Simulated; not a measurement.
# Rh2V2, BLYP with spin-orbit coupling: a self-consistent calculation at fixed positions

Program: an electronic-structure code (development build), plane waves with its own PAW datasets. The cell is a known structure type with other elements put in, at an estimated volume. It was generated, and needn't be a real material.

## Input

Lengths are in Å, energies in eV and positions fractional. Keys for the starting density, mixing and convergence are left out.

```yaml
crystal:
  lattice:
    - [3.825763, 0.0, 0.0]
    - [0.0, 3.825763, 0.0]
    - [0.0, 0.0, 3.593481]
  atoms:
    - { symbol: Rh, position: [0.0, 0.0, 0.0] }
    - { symbol: V, position: [0.0, 0.5, 0.5] }
    - { symbol: V, position: [0.5, 0.0, 0.5] }
    - { symbol: Rh, position: [0.5, 0.5, 0.0] }
kpoints:
  mp_grid: { grid: [5, 5, 5], shift: [0.0, 0.0, 0.0] }
magnetization:
  noncollinear: true
  spin_orbit: true
scf:
  occupations: { method: fermi_dirac, width: 0.0122 }
hamiltonian:
  pseudopotentials: { kind: paw_fr }
  xc: blyp
basis:
  ecutwfc: 420
```

## Result

- Free energy: -18677.1570 eV per cell, -4669.2893 eV per atom (its zero depends on the PAW datasets)
- Energy extrapolated to zero smearing: -18677.1552 eV per cell
- Valence electrons: 60
- k-points at the start of the run: 18
- Spin: spinor wavefunctions, with every site's spin moment under 0.01 μB

Electrons near each atom are the smooth valence density's integral over a sphere (radii in Å: Rh 1.40, V 1.40). The spheres may overlap, only waves up to 11 Å⁻¹ are summed, and the values aren't ionic charges.

| Atom | Electrons |
|---|---|
| Rh 1 | 16.65 |
| V 2 | 12.55 |
| V 3 | 12.55 |
| Rh 4 | 16.65 |

Long-wave Fourier components of the smooth valence density, as its integral over the cell times exp(-iG·r), in electrons:

| h k l | d, Å | Re | Im |
|---|---|---|---|
| 0 0 1 | 3.594 | 5.61 | 0.00 |
| 1 1 0 | 2.705 | 4.12 | 0.00 |
| 1 -1 0 | 2.705 | 4.12 | 0.00 |
| 1 1 1 | 2.161 | 27.3 | 0.00 |
| 1 1 -1 | 2.161 | 27.3 | 0.00 |
| 1 -1 1 | 2.161 | 27.3 | 0.00 |
| 1 -1 -1 | 2.161 | 27.3 | 0.00 |
| 0 2 0 | 1.913 | 23.1 | 0.00 |
| 2 0 0 | 1.913 | 23.1 | 0.00 |
| 0 0 2 | 1.797 | 21.0 | 0.00 |
| 0 2 1 | 1.688 | 0.74 | 0.00 |
| 0 2 -1 | 1.688 | 0.74 | 0.00 |
| 2 0 1 | 1.688 | 0.74 | 0.00 |
| 2 0 -1 | 1.688 | 0.74 | 0.00 |

This state isn't known to be the ground state.
